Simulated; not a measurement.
# AlO3, a composed functional: a self-consistent calculation at fixed positions

Program: an electronic-structure code (development build), plane waves with its own PAW datasets. The system is an isolated atom, molecule or cluster in a periodic box.

## Input

Lengths are in Å, energies in eV and positions fractional. Keys for the starting density, mixing and convergence are left out.

```yaml
crystal:
  lattice:
    - [12.311169, 0.0, 0.0]
    - [0.0, 11.113797, 0.0]
    - [0.0, 0.0, 12.785043]
  atoms:
    - { symbol: Al, position: [0.543295023, 0.482145198, 0.511412868] }
    - { symbol: O, position: [0.598220225, 0.55493352, 0.613112075] }
    - { symbol: O, position: [0.401779775, 0.44506648, 0.515063415] }
    - { symbol: O, position: [0.582275642, 0.52493061, 0.386887925] }
kpoints:
  mp_grid: { grid: [1, 1, 1], shift: [0.0, 0.0, 0.0] }
magnetization:
  spin_polarized: false
scf:
  occupations: { method: cold, width: 0.0172 }
  lower_state_search: "off"
hamiltonian:
  pseudopotentials: { kind: paw }
  xc: { exchange: b88, correlation: pbe }
total_charge: 1
basis:
  ecutwfc: 420
```

## Result

- Free energy: -2226.9673 eV per cell, -556.7418 eV per atom (its zero depends on the PAW datasets)
- Energy extrapolated to zero smearing: -2226.9635 eV per cell
- Valence electrons: 20
- k-points at the start of the run: 1
- Spin: not polarised

Electrons near each atom are the smooth valence density's integral over a sphere (radii in Å: Al 1.40, O 0.95). The spheres may overlap, only waves up to 11 Å⁻¹ are summed, and the values aren't ionic charges.

| Atom | Electrons |
|---|---|
| Al 1 | 3.84 |
| O 2 | 5.32 |
| O 3 | 5.23 |
| O 4 | 5.27 |

Long-wave Fourier components of the smooth valence density, as its integral over the cell times exp(-iG·r), in electrons:

| h k l | d, Å | Re | Im |
|---|---|---|---|
| 0 0 1 | 12.785 | -16.6 | 0.69 |
| 1 0 0 | 12.311 | -16.5 | 3.38 |
| 0 1 0 | 11.114 | -18.6 | 0.83 |
| 1 0 1 | 8.868 | 13.6 | -2.15 |
| 1 0 -1 | 8.868 | 13.7 | -1.44 |
| 0 1 1 | 8.388 | 14.9 | -0.59 |
| 0 1 -1 | 8.388 | 15.9 | 0.33 |
| 1 1 0 | 8.250 | 12.6 | -3.93 |
| 1 -1 0 | 8.250 | 18.0 | -2.54 |
| 1 1 1 | 6.932 | -10.1 | 1.50 |
| 1 1 -1 | 6.932 | -10.8 | 2.24 |
| 1 -1 1 | 6.932 | -15.4 | 2.35 |
| 1 -1 -1 | 6.932 | -14.6 | 0.90 |
| 0 0 2 | 6.393 | 8.52 | -1.26 |

This state isn't known to be the ground state.
